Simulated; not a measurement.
# TlS2Cr, a composed functional: a self-consistent calculation at fixed positions

Program: an electronic-structure code (development build), plane waves with its own PAW datasets. The cell is a known structure type with other elements put in, at an estimated volume. It was generated, and needn't be a real material.

## Input

Lengths are in Å, energies in eV and positions fractional. Keys for the starting density, mixing and convergence are left out.

```yaml
crystal:
  lattice:
    - [1.80775004, 3.1311143, 0.0]
    - [-1.80775004, 3.1311143, 0.0]
    - [0.0, -2.08740954, 7.0920623]
  atoms:
    - { symbol: Tl, position: [0.0, 0.0, 0.0] }
    - { symbol: S, position: [0.142, 0.142, 0.426] }
    - { symbol: S, position: [0.26, 0.26, 0.78] }
    - { symbol: Cr, position: [0.858, 0.858, 0.574], spin: 3.0 }
kpoints:
  mp_grid: { grid: [4, 4, 2], shift: [0, 0, 0] }
magnetization:
  spin_polarized: true
scf:
  occupations: { method: fermi_dirac }
hamiltonian:
  pseudopotentials: { kind: paw }
  xc:
    exchange: pbe
    correlation: pbe
    exx: { coeff: 0.307, omega: 0.137 }
basis:
  ecutwfc: 420
```

## Result

The hybrid ran on the mesh above. Its free energy and density were then corrected to a 6×6×3 mesh, by adding the change that a PBE run showed between the two meshes.

- Free energy: -16630.9469 eV per cell, -4157.7367 eV per atom (its zero depends on the PAW datasets)
- Valence electrons: 39
- k-points at the start of the run: 14
- Spin: collinear
- Total spin moment of the cell: about 3.0 μB

Electrons near each atom are the smooth valence density's integral over a sphere (radii in Å: Tl 1.40, S 1.32, Cr 1.40). The spheres may overlap, only waves up to 11 Å⁻¹ are summed, and the values aren't ionic charges. The spin moments are the program's own, from other spheres that don't overlap.

| Atom | Electrons | Spin moment, μB |
|---|---|---|
| Tl 1 | 11.40 | -0.03 |
| S 2 | 5.51 | -0.24 |
| S 3 | 5.58 | -0.13 |
| Cr 4 | 13.41 | 3.07 |

Long-wave Fourier components of the smooth valence density, as its integral over the cell times exp(-iG·r), in electrons:

| h k l | d, Å | Re | Im |
|---|---|---|---|
| 0 0 1 | 7.092 | -3.75 | 8.45 |
| 0 0 2 | 3.546 | 13.1 | -4.32 |
| 0 1 0 | 3.098 | 14.8 | 2.47 |
| 1 1 -1 | 3.098 | 14.8 | -2.46 |
| 1 0 0 | 3.098 | 14.8 | 2.47 |
| 1 1 0 | 3.004 | 1.77 | 6.91 |
| 0 1 -1 | 3.004 | 1.77 | -6.91 |
| 1 0 -1 | 3.004 | 1.77 | -6.91 |
| 0 1 1 | 2.698 | -1.64 | -3.32 |
| 1 0 1 | 2.698 | -1.64 | -3.32 |
| 1 1 -2 | 2.698 | -1.64 | 3.32 |
| 0 1 -2 | 2.522 | 2.56 | 8.00 |
| 1 1 1 | 2.522 | 2.56 | -8.01 |
| 1 0 -2 | 2.522 | 2.56 | 8.00 |

This state isn't known to be the ground state.
